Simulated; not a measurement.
# Hg2Fe4O8, r2SCAN: a self-consistent calculation at fixed positions

Program: an electronic-structure code (development build), plane waves with its own PAW datasets. The cell is a known structure type with other elements put in, at an estimated volume, with no exact symmetry. It was generated, and needn't be a real material.

## Input

Lengths are in Å, energies in eV and positions fractional. Keys for the starting density, mixing and convergence are left out.

```yaml
crystal:
  lattice:
    - [2.67676354, 0.0, 4.27777655]
    - [0.0, 8.03378397, 0.0]
    - [-2.37023365, 0.0, 4.27777655]
  atoms:
    - { symbol: Hg, position: [0.0599, 0.25, 0.9703] }
    - { symbol: Hg, position: [0.947, 0.7501, 0.027] }
    - { symbol: Fe, position: [0.3488, 0.0535, 0.3639] }
    - { symbol: Fe, position: [0.6585, 0.9486, 0.7095] }
    - { symbol: Fe, position: [0.6576, 0.5523, 0.7098] }
    - { symbol: Fe, position: [0.3478, 0.4476, 0.364] }
    - { symbol: O, position: [0.3684, 0.0607, 0.0031] }
    - { symbol: O, position: [0.3668, 0.4426, 0.9999] }
    - { symbol: O, position: [0.0042, 0.9985, 0.6711] }
    - { symbol: O, position: [0.001, 0.5028, 0.6714] }
    - { symbol: O, position: [0.6349, 0.8408, 0.3663] }
    - { symbol: O, position: [0.6399, 0.5608, 0.3643] }
    - { symbol: O, position: [0.6242, 0.7523, 0.8641] }
    - { symbol: O, position: [0.3868, 0.2494, 0.4838] }
kpoints:
  mp_grid: { grid: [4, 3, 4], shift: [0.0, 0.0, 0.0] }
magnetization:
  spin_polarized: false
scf:
  occupations: { method: gaussian, width: 0.0273 }
  lower_state_search: "off"
hamiltonian:
  pseudopotentials: { kind: paw }
  xc: r2scan
basis:
  ecutwfc: 500
```

## Result

- Free energy: -50131.4353 eV per cell, -3580.8168 eV per atom (its zero depends on the PAW datasets)
- Energy extrapolated to zero smearing: -50131.4326 eV per cell
- Valence electrons: 152
- k-points at the start of the run: 26
- Spin: not polarised

Electrons near each atom are the smooth valence density's integral over a sphere (radii in Å: Hg 1.40, Fe 1.40, O 0.95). The spheres may overlap, only waves up to 11 Å⁻¹ are summed, and the values aren't ionic charges.

| Atom | Electrons |
|---|---|
| Hg 1 | 18.65 |
| Hg 2 | 19.05 |
| Fe 3 | 17.34 |
| Fe 4 | 17.57 |
| Fe 5 | 18.03 |
| Fe 6 | 17.89 |
| O 7 | 5.82 |
| O 8 | 5.82 |
| O 9 | 5.80 |
| O 10 | 5.81 |
| O 11 | 5.78 |
| O 12 | 5.81 |
| O 13 | 5.84 |
| O 14 | 5.83 |

Long-wave Fourier components of the smooth valence density, as its integral over the cell times exp(-iG·r), in electrons:

| h k l | d, Å | Re | Im |
|---|---|---|---|
| 0 1 0 | 8.034 | -2.13 | 2.76 |
| 1 0 0 | 4.415 | -11.5 | 0.29 |
| 0 0 1 | 4.278 | 3.57 | 10.5 |
| 1 0 1 | 4.278 | 3.65 | 10.6 |
| 0 2 0 | 4.017 | 19.6 | 0.79 |
| 1 1 0 | 3.869 | -36.8 | -2.16 |
| 1 -1 0 | 3.869 | 39.1 | -0.74 |
| 0 1 1 | 3.776 | -7.57 | 5.32 |
| 0 1 -1 | 3.776 | 10.0 | 2.41 |
| 1 1 1 | 3.776 | 8.22 | -3.16 |
| 1 -1 1 | 3.776 | -12.2 | 3.74 |
| 1 2 0 | 2.971 | -34.0 | -3.57 |
| 1 -2 0 | 2.971 | -32.1 | -2.52 |
| 0 2 1 | 2.929 | -36.7 | 6.95 |

This state isn't known to be the ground state.
